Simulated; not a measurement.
# Ti2Ge2Dy2, r2SCAN: a self-consistent calculation at fixed positions

Program: an electronic-structure code (development build), plane waves with its own PAW datasets. The cell matches entry 1526898 of the Crystallography Open Database, at 0.970 times its volume per atom.

## Input

Lengths are in Å, energies in eV and positions fractional. Keys for the starting density, mixing and convergence are left out.

```yaml
crystal:
  lattice:
    - [3.99308055, 0.0, 0.0]
    - [0.0, 3.99308055, 0.0]
    - [0.0, 0.0, 7.52884746]
  atoms:
    - { symbol: Ti, position: [0.75, 0.25, 0.0] }
    - { symbol: Ti, position: [0.25, 0.75, 0.0] }
    - { symbol: Ge, position: [0.25, 0.25, 0.259] }
    - { symbol: Ge, position: [0.75, 0.75, 0.741] }
    - { symbol: Dy, position: [0.25, 0.25, 0.656] }
    - { symbol: Dy, position: [0.75, 0.75, 0.344] }
kpoints:
  mp_grid: { grid: [5, 5, 3], shift: [0.0, 0.0, 0.0] }
magnetization:
  spin_polarized: false
scf:
  occupations: { method: fermi_dirac }
  lower_state_search: standard
hamiltonian:
  pseudopotentials: { kind: paw }
  xc: r2scan
basis:
  ecutwfc: 500
```

## Result

- Free energy: -34845.4948 eV per cell, -5807.5825 eV per atom (its zero depends on the PAW datasets)
- Energy extrapolated to zero smearing: -34845.1600 eV per cell
- Valence electrons: 92
- k-points at the start of the run: 38 (the crystal's symmetry wasn't imposed)
- Spin: not polarised

Electrons near each atom are the smooth valence density's integral over a sphere (radii in Å: Ti 1.40, Ge 1.40, Dy 1.40). The spheres may overlap, only waves up to 11 Å⁻¹ are summed, and the values aren't ionic charges.

| Atom | Electrons |
|---|---|
| Ti 1 | 10.86 |
| Ti 2 | 10.86 |
| Ge 3 | 13.26 |
| Ge 4 | 13.26 |
| Dy 5 | 17.90 |
| Dy 6 | 17.90 |

Long-wave Fourier components of the smooth valence density, as its integral over the cell times exp(-iG·r), in electrons:

| h k l | d, Å | Re | Im |
|---|---|---|---|
| 0 0 1 | 7.529 | 0.11 | 0.00 |
| 0 0 2 | 3.764 | -15.9 | 0.00 |
| 0 1 1 | 3.528 | 2.08 | 0.00 |
| 0 1 -1 | 3.528 | -2.08 | 0.00 |
| 1 0 1 | 3.528 | 2.08 | -0.01 |
| 1 0 -1 | 3.528 | -2.08 | 0.01 |
| 1 1 0 | 2.824 | -29.2 | 0.02 |
| 1 -1 0 | 2.824 | 29.2 | -0.02 |
| 0 1 2 | 2.739 | -19.5 | 0.00 |
| 0 1 -2 | 2.739 | 19.5 | 0.00 |
| 1 0 2 | 2.739 | -19.5 | 0.01 |
| 1 0 -2 | 2.739 | 19.5 | -0.01 |
| 1 1 1 | 2.644 | 26.7 | 0.00 |
| 1 1 -1 | 2.644 | 26.7 | 0.00 |

This state isn't known to be the ground state.
